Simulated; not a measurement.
# Ba2Br2Cl2, PBE: a self-consistent calculation at fixed positions

Program: an electronic-structure code (development build), plane waves with its own PAW datasets. The cell is a known structure type with other elements put in, then strained and with its atoms displaced. It was generated, and needn't be a real material.

## Input

Lengths are in Å, energies in eV and positions fractional. Keys for the starting density, mixing and convergence are left out.

```yaml
crystal:
  lattice:
    - [4.728507, -0.014484, 0.003811]
    - [-0.014484, 4.869036, -0.053141]
    - [0.00629, -0.087716, 7.94416]
  atoms:
    - { symbol: Ba, position: [0.2501, 0.254576, 0.194766] }
    - { symbol: Ba, position: [0.739787, 0.729809, 0.810807] }
    - { symbol: Br, position: [0.254504, 0.228763, 0.665725] }
    - { symbol: Br, position: [0.715542, 0.749913, 0.353584] }
    - { symbol: Cl, position: [0.751238, 0.264369, 0.007864] }
    - { symbol: Cl, position: [0.22532, 0.749095, 0.990337] }
kpoints:
  mp_grid: { grid: [4, 4, 3], shift: [0.5, 0.5, 0.0] }
magnetization:
  spin_polarized: false
scf:
  occupations: { method: fermi_dirac }
  lower_state_search: "off"
hamiltonian:
  pseudopotentials: { kind: paw }
  xc: pbe
basis:
  ecutwfc: 420
```

## Result

- Free energy: -19637.5233 eV per cell, -3272.9206 eV per atom (its zero depends on the PAW datasets)
- Energy extrapolated to zero smearing: -19637.5233 eV per cell
- Valence electrons: 48
- k-points at the start of the run: 24
- Spin: not polarised

Electrons near each atom are the smooth valence density's integral over a sphere (radii in Å: Ba 1.40, Br 1.40, Cl 1.28). The spheres may overlap, only waves up to 11 Å⁻¹ are summed, and the values aren't ionic charges.

| Atom | Electrons |
|---|---|
| Ba 1 | 7.40 |
| Ba 2 | 7.42 |
| Br 3 | 6.08 |
| Br 4 | 6.08 |
| Cl 5 | 6.38 |
| Cl 6 | 6.38 |

Long-wave Fourier components of the smooth valence density, as its integral over the cell times exp(-iG·r), in electrons:

| h k l | d, Å | Re | Im |
|---|---|---|---|
| 0 0 1 | 7.943 | 11.6 | 0.41 |
| 0 1 0 | 4.868 | -0.82 | 0.03 |
| 1 0 0 | 4.728 | -0.77 | -0.06 |
| 0 1 -1 | 4.192 | 2.02 | -0.36 |
| 0 1 1 | 4.111 | -4.14 | -0.23 |
| 1 0 1 | 4.066 | -0.69 | 0.24 |
| 1 0 -1 | 4.060 | 3.33 | -0.54 |
| 0 0 2 | 3.971 | -1.35 | 0.77 |
| 1 -1 0 | 3.402 | 7.18 | -0.92 |
| 1 1 0 | 3.382 | -7.06 | -1.55 |
| 1 -1 1 | 3.146 | -6.99 | -0.94 |
| 1 1 -1 | 3.127 | 7.80 | 0.69 |
| 0 1 -2 | 3.111 | 11.3 | 1.46 |
| 1 -1 -1 | 3.109 | -9.43 | -1.23 |

This state isn't known to be the ground state.
